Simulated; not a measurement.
# S4As4Pt4, PBE: a self-consistent calculation at fixed positions

Program: an electronic-structure code (development build), plane waves with its own PAW datasets. The cell is a known structure type with other elements put in, at an estimated volume. It was generated, and needn't be a real material.

## Input

Lengths are in Å, energies in eV and positions fractional. Keys for the starting density, mixing and convergence are left out.

```yaml
crystal:
  lattice:
    - [5.844611, 0.0, 0.0]
    - [0.0, 5.844611, 0.0]
    - [0.0, 0.0, 5.844611]
  atoms:
    - { symbol: S, position: [0.645, 0.645, 0.645] }
    - { symbol: S, position: [0.855, 0.355, 0.145] }
    - { symbol: S, position: [0.145, 0.855, 0.355] }
    - { symbol: S, position: [0.355, 0.145, 0.855] }
    - { symbol: As, position: [0.41, 0.41, 0.41] }
    - { symbol: As, position: [0.09, 0.59, 0.91] }
    - { symbol: As, position: [0.91, 0.09, 0.59] }
    - { symbol: As, position: [0.59, 0.91, 0.09] }
    - { symbol: Pt, position: [0.0, 0.0, 0.0] }
    - { symbol: Pt, position: [0.5, 0.0, 0.5] }
    - { symbol: Pt, position: [0.5, 0.5, 0.0] }
    - { symbol: Pt, position: [0.0, 0.5, 0.5] }
kpoints:
  mp_grid: { grid: [3, 3, 3], shift: [0.0, 0.0, 0.0] }
magnetization:
  spin_polarized: false
scf:
  occupations: { method: methfessel_paxton, width: 0.0576 }
  lower_state_search: "off"
hamiltonian:
  pseudopotentials: { kind: paw }
  xc: pbe
basis:
  ecutwfc: 420
```

## Result

- Free energy: -73127.2297 eV per cell, -6093.9358 eV per atom (its zero depends on the PAW datasets)
- Energy extrapolated to zero smearing: -73127.2301 eV per cell
- Valence electrons: 156
- k-points at the start of the run: 4
- Spin: not polarised

Electrons near each atom are the smooth valence density's integral over a sphere (radii in Å: S 1.32, As 1.40, Pt 1.40). The spheres may overlap, only waves up to 11 Å⁻¹ are summed, and the values aren't ionic charges.

| Atom | Electrons |
|---|---|
| S 1 | 5.58 |
| S 2 | 5.58 |
| S 3 | 5.58 |
| S 4 | 5.58 |
| As 5 | 14.20 |
| As 6 | 14.20 |
| As 7 | 14.20 |
| As 8 | 14.20 |
| Pt 9 | 17.28 |
| Pt 10 | 17.28 |
| Pt 11 | 17.28 |
| Pt 12 | 17.28 |

Long-wave Fourier components of the smooth valence density, as its integral over the cell times exp(-iG·r), in electrons:

| h k l | d, Å | Re | Im |
|---|---|---|---|
| 0 1 1 | 4.133 | 0.00 | 14.1 |
| 0 1 -1 | 4.133 | 0.00 | 14.1 |
| 1 0 1 | 4.133 | 0.00 | 14.1 |
| 1 0 -1 | 4.133 | 0.00 | -14.1 |
| 1 1 0 | 4.133 | 0.00 | 14.1 |
| 1 -1 0 | 4.133 | 0.00 | 14.1 |
| 1 1 1 | 3.374 | 19.2 | 0.56 |
| 1 1 -1 | 3.374 | 19.2 | -0.56 |
| 1 -1 1 | 3.374 | 19.2 | -0.56 |
| 1 -1 -1 | 3.374 | 19.2 | 0.56 |
| 0 0 2 | 2.922 | 56.5 | 0.00 |
| 0 2 0 | 2.922 | 56.5 | 0.00 |
| 2 0 0 | 2.922 | 56.5 | 0.00 |
| 0 1 2 | 2.614 | 0.00 | -22.9 |

This state isn't known to be the ground state.
